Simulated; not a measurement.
# BeTe, a composed functional: a self-consistent calculation at fixed positions

Program: an electronic-structure code (development build), plane waves with its own PAW datasets. The cell is a known structure type with other elements put in, at an estimated volume, with no exact symmetry. It was generated, and needn't be a real material.

## Input

Lengths are in Å, energies in eV and positions fractional. Keys for the starting density, mixing and convergence are left out.

```yaml
crystal:
  lattice:
    - [-0.01388874, 2.75133707, 2.68059553]
    - [2.6903332, 0.01249184, 2.65421395]
    - [2.66524351, 2.69986679, 0.03758153]
  atoms:
    - { symbol: Be, position: [0.00413, 0.00409, 0.015631] }
    - { symbol: Te, position: [0.245828, 0.256411, 0.250563] }
kpoints:
  mp_grid: { grid: [6, 6, 6], shift: [0.5, 0.0, 0.5] }
magnetization:
  spin_polarized: false
scf:
  occupations: { method: fermi_dirac, width: 0.0947 }
  lower_state_search: "off"
hamiltonian:
  pseudopotentials: { kind: paw }
  xc: { exchange: { slater: 0.12, rpw86: 0.88 }, correlation: lda }
basis:
  ecutwfc: 420
```

## Result

- Free energy: -7156.2521 eV per cell, -3578.1260 eV per atom (its zero depends on the PAW datasets)
- Energy extrapolated to zero smearing: -7156.2521 eV per cell
- Valence electrons: 18
- k-points at the start of the run: 108
- Spin: not polarised

Electrons near each atom are the smooth valence density's integral over a sphere (radii in Å: Be 1.31, Te 1.40). The spheres may overlap, only waves up to 11 Å⁻¹ are summed, and the values aren't ionic charges.

| Atom | Electrons |
|---|---|
| Be 1 | 2.34 |
| Te 2 | 14.48 |

Long-wave Fourier components of the smooth valence density, as its integral over the cell times exp(-iG·r), in electrons:

| h k l | d, Å | Re | Im |
|---|---|---|---|
| 1 0 0 | 3.134 | 0.98 | -9.86 |
| 1 1 1 | 3.113 | 0.88 | 9.69 |
| 0 1 0 | 3.093 | 0.31 | -9.75 |
| 0 0 1 | 3.055 | 0.65 | -9.69 |
| 1 0 1 | 2.719 | -8.17 | -0.26 |
| 0 1 1 | 2.684 | -8.07 | 0.33 |
| 1 1 0 | 2.648 | -7.97 | 0.09 |
| 1 -1 0 | 1.924 | 5.69 | 0.37 |
| 2 1 1 | 1.920 | 5.67 | 0.03 |
| 1 1 2 | 1.897 | 5.56 | -0.12 |
| 1 2 1 | 1.889 | 5.51 | -0.32 |
| 1 0 -1 | 1.881 | 5.51 | 0.16 |
| 0 1 -1 | 1.875 | 5.47 | -0.20 |
| 2 0 1 | 1.650 | -0.32 | 4.41 |

This state isn't known to be the ground state.
